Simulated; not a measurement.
# Cs2Y2Cd2Se6, r2SCAN with spin-orbit coupling: a self-consistent calculation at fixed positions

Program: an electronic-structure code (development build), plane waves with its own PAW datasets. The cell matches entry 4313788 of the Crystallography Open Database, at 1.004 times its volume per atom.

## Input

Lengths are in Å, energies in eV and positions fractional. Keys for the starting density, mixing and convergence are left out.

```yaml
crystal:
  lattice:
    - [4.244149, 0.0, 0.0]
    - [2.122074, -7.919855, 0.0]
    - [0.0, 0.0, -11.078384]
  atoms:
    - { symbol: Cs, position: [0.74239, 0.51522, 0.75] }
    - { symbol: Cs, position: [0.25761, 0.48478, 0.25] }
    - { symbol: "Y", position: [0.0, 0.0, 0.0] }
    - { symbol: "Y", position: [0.0, 0.0, 0.5] }
    - { symbol: Cd, position: [0.45766, 0.08468, 0.75] }
    - { symbol: Cd, position: [0.54234, 0.91532, 0.25] }
    - { symbol: Se, position: [0.37962, 0.24076, 0.95493] }
    - { symbol: Se, position: [0.62038, 0.75924, 0.45493] }
    - { symbol: Se, position: [0.62038, 0.75924, 0.04507] }
    - { symbol: Se, position: [0.37962, 0.24076, 0.54507] }
    - { symbol: Se, position: [0.05921, 0.88158, 0.75] }
    - { symbol: Se, position: [0.94079, 0.11842, 0.25] }
kpoints:
  mp_grid: { grid: [5, 3, 2], shift: [0.0, 0.0, 0.5] }
magnetization:
  noncollinear: true
  spin_orbit: true
scf:
  occupations: { method: cold, width: 0.023 }
hamiltonian:
  pseudopotentials: { kind: paw_fr }
  xc: r2scan
basis:
  ecutwfc: 500
```

## Result

- Free energy: -68444.8990 eV per cell, -5703.7416 eV per atom (its zero depends on the PAW datasets)
- Energy extrapolated to zero smearing: -68444.8990 eV per cell
- Valence electrons: 176
- k-points at the start of the run: 8
- Spin: spinor wavefunctions, with every site's spin moment under 0.01 μB

Electrons near each atom are the smooth valence density's integral over a sphere (radii in Å: Cs 1.40, Y 1.40, Cd 1.40, Se 1.40). The spheres may overlap, only waves up to 11 Å⁻¹ are summed, and the values aren't ionic charges.

| Atom | Electrons |
|---|---|
| Cs 1 | 6.70 |
| Cs 2 | 6.70 |
| Y 3 | 8.72 |
| Y 4 | 8.72 |
| Cd 5 | 18.85 |
| Cd 6 | 18.85 |
| Se 7 | 15.12 |
| Se 8 | 15.12 |
| Se 9 | 15.12 |
| Se 10 | 15.12 |
| Se 11 | 15.18 |
| Se 12 | 15.18 |

Long-wave Fourier components of the smooth valence density, as its integral over the cell times exp(-iG·r), in electrons:

| h k l | d, Å | Re | Im |
|---|---|---|---|
| 0 1 0 | 7.920 | 62.0 | 0.00 |
| 0 1 1 | 6.443 | 13.6 | 0.00 |
| 0 1 -1 | 6.443 | -13.6 | 0.00 |
| 0 0 2 | 5.539 | -10.9 | 0.00 |
| 0 1 2 | 4.539 | -20.0 | 0.00 |
| 0 1 -2 | 4.539 | -20.0 | 0.00 |
| 1 0 0 | 4.099 | -30.8 | 0.00 |
| 1 1 0 | 4.099 | -30.8 | 0.00 |
| 0 2 0 | 3.960 | -10.9 | 0.00 |
| 1 0 1 | 3.845 | 18.0 | 0.00 |
| 1 0 -1 | 3.845 | -18.0 | 0.00 |
| 1 1 1 | 3.845 | -18.0 | 0.00 |
| 1 1 -1 | 3.845 | 18.0 | 0.00 |
| 0 2 1 | 3.729 | 5.07 | 0.00 |

This state isn't known to be the ground state.
